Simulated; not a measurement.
# Zn4Pd2O8, a composed functional: a self-consistent calculation at fixed positions

Program: an electronic-structure code (development build), plane waves with its own PAW datasets. The cell is strained, with displaced atoms. It was generated, and needn't be a real material.

## Input

Lengths are in Å, energies in eV and positions fractional. Keys for the starting density, mixing and convergence are left out.

```yaml
crystal:
  lattice:
    - [-0.052118, 4.350724, 4.305426]
    - [4.303567, -0.014641, 4.26795]
    - [4.321082, 4.330763, -0.032157]
  atoms:
    - { symbol: Zn, position: [0.490496, 0.53298, 0.476608] }
    - { symbol: Zn, position: [0.98343, 0.499705, 0.503116] }
    - { symbol: Zn, position: [0.492167, 0.504454, 0.008626] }
    - { symbol: Zn, position: [0.513729, 0.995669, 0.500843] }
    - { symbol: Pd, position: [0.86504, 0.863393, 0.893964] }
    - { symbol: Pd, position: [0.123597, 0.144538, 0.11321] }
    - { symbol: O, position: [0.244138, 0.237631, 0.263264] }
    - { symbol: O, position: [0.248861, 0.721968, 0.75979] }
    - { symbol: O, position: [0.26571, 0.232177, 0.746782] }
    - { symbol: O, position: [0.75912, 0.253762, 0.757325] }
    - { symbol: O, position: [0.74522, 0.239578, 0.265082] }
    - { symbol: O, position: [0.76536, 0.764979, 0.735448] }
    - { symbol: O, position: [0.25062, 0.74589, 0.246926] }
    - { symbol: O, position: [0.754527, 0.763052, 0.24972] }
kpoints:
  mp_grid: { grid: [4, 4, 4], shift: [0.5, 0.5, 0.0] }
magnetization:
  spin_polarized: false
scf:
  occupations: { method: methfessel_paxton, width: 0.144 }
  lower_state_search: "off"
hamiltonian:
  pseudopotentials: { kind: paw }
  xc: { exchange: { rpw86: 0.45, pbe: 0.55 }, correlation: pbe }
basis:
  ecutwfc: 420
```

## Result

- Free energy: -31862.7257 eV per cell, -2275.9090 eV per atom (its zero depends on the PAW datasets)
- Energy extrapolated to zero smearing: -31862.7272 eV per cell
- Valence electrons: 132
- k-points at the start of the run: 32
- Spin: not polarised

Electrons near each atom are the smooth valence density's integral over a sphere (radii in Å: Zn 1.40, Pd 1.40, O 0.95). The spheres may overlap, only waves up to 11 Å⁻¹ are summed, and the values aren't ionic charges.

| Atom | Electrons |
|---|---|
| Zn 1 | 11.38 |
| Zn 2 | 11.41 |
| Zn 3 | 11.31 |
| Zn 4 | 11.45 |
| Pd 5 | 18.23 |
| Pd 6 | 18.03 |
| O 7 | 5.68 |
| O 8 | 5.62 |
| O 9 | 5.64 |
| O 10 | 5.62 |
| O 11 | 5.65 |
| O 12 | 5.71 |
| O 13 | 5.64 |
| O 14 | 5.76 |

Long-wave Fourier components of the smooth valence density, as its integral over the cell times exp(-iG·r), in electrons:

| h k l | d, Å | Re | Im |
|---|---|---|---|
| 1 0 0 | 5.042 | 0.60 | 1.51 |
| 0 0 1 | 5.011 | 1.82 | -2.27 |
| 0 1 0 | 4.983 | -0.19 | 2.10 |
| 1 1 1 | 4.961 | -0.99 | 0.06 |
| 1 0 1 | 4.348 | 1.74 | -0.10 |
| 0 1 1 | 4.338 | -0.06 | -0.45 |
| 1 1 0 | 4.302 | -3.40 | 0.33 |
| 1 -1 0 | 3.083 | 22.7 | 4.71 |
| 1 0 -1 | 3.080 | 23.0 | -2.68 |
| 2 1 1 | 3.060 | -23.1 | 4.40 |
| 1 1 2 | 3.059 | -23.1 | 1.45 |
| 0 1 -1 | 3.057 | 21.7 | -1.82 |
| 1 2 1 | 3.030 | -22.6 | -3.59 |
| 1 -1 -1 | 2.632 | 29.0 | 1.56 |

This state isn't known to be the ground state.
